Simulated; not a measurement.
# Mn2V2, PBE with spin-orbit coupling: a self-consistent calculation at fixed positions

Program: an electronic-structure code (development build), plane waves with its own PAW datasets. The cell is a known structure type with other elements put in, at an estimated volume. It was generated, and needn't be a real material.

## Input

Lengths are in Å, energies in eV and positions fractional. Keys for the starting density, mixing and convergence are left out.

```yaml
crystal:
  lattice:
    - [3.138114, 0.0, 0.0]
    - [0.0, 3.138114, 0.0]
    - [0.0, 0.0, 5.70857]
  atoms:
    - { symbol: Mn, position: [0.5, 0.5, 0.25], spin: 3.27, spin_axis: [-0.64649, -0.48161, 0.59169] }
    - { symbol: V, position: [0.0, 0.0, 0.0] }
    - { symbol: Mn, position: [0.5, 0.5, 0.75], spin: 3.27, spin_axis: [-0.15995, 0.04121, -0.98626] }
    - { symbol: V, position: [0.0, 0.0, 0.5] }
kpoints:
  mp_grid: { grid: [6, 6, 3], shift: [0.0, 0.0, 0.5] }
magnetization:
  noncollinear: true
  spin_orbit: true
scf:
  occupations: { method: fermi_dirac, width: 0.0542 }
hamiltonian:
  pseudopotentials: { kind: paw_fr }
  xc: pbe
basis:
  ecutwfc: 420
```

## Result

The moments were held by a constraint that the input above leaves out: spin_locking {"lock_directions": true}.

- Free energy: -13622.9733 eV per cell, -3405.7433 eV per atom (its zero depends on the PAW datasets)
- Energy extrapolated to zero smearing: -13622.9588 eV per cell
- Valence electrons: 56
- k-points at the start of the run: 56
- Spin: spinor wavefunctions
- Total spin moment of the cell: about (0.0, 0.0, 0.0) μB

Electrons near each atom are the smooth valence density's integral over a sphere (radii in Å: Mn 1.40, V 1.40). The spheres may overlap, only waves up to 11 Å⁻¹ are summed, and the values aren't ionic charges. The spin moments are the program's own, under a smooth weight round each atom that overlaps its neighbours', so an atom can show some of a neighbour's spin and they needn't add up to the total.

| Atom | Electrons | Spin moment (x, y, z), μB |
|---|---|---|
| Mn 1 | 14.64 | 0.00, 0.00, 0.00 |
| V 2 | 12.22 | 0.00, 0.00, 0.01 |
| Mn 3 | 14.64 | 0.00, 0.00, -0.02 |
| V 4 | 12.22 | 0.00, 0.00, 0.01 |

Long-wave Fourier components of the smooth valence density, as the integral over the cell of the density times exp(-iG·r), in electrons:

| h k l | d, Å | Re | Im |
|---|---|---|---|
| 0 1 0 | 3.138 | -4.25 | 0.00 |
| 1 0 0 | 3.138 | -4.25 | 0.00 |
| 0 0 2 | 2.854 | -4.13 | 0.00 |
| 1 1 0 | 2.219 | 29.1 | 0.00 |
| 1 -1 0 | 2.219 | 29.1 | 0.00 |
| 0 1 2 | 2.111 | 27.6 | 0.00 |
| 0 1 -2 | 2.111 | 27.6 | 0.00 |
| 1 0 2 | 2.111 | 27.6 | 0.00 |
| 1 0 -2 | 2.111 | 27.6 | 0.00 |
| 1 1 2 | 1.752 | -3.24 | 0.00 |
| 1 1 -2 | 1.752 | -3.24 | 0.00 |
| 1 -1 2 | 1.752 | -3.24 | 0.00 |
| 1 -1 -2 | 1.752 | -3.24 | 0.00 |
| 0 2 0 | 1.569 | 19.0 | 0.00 |
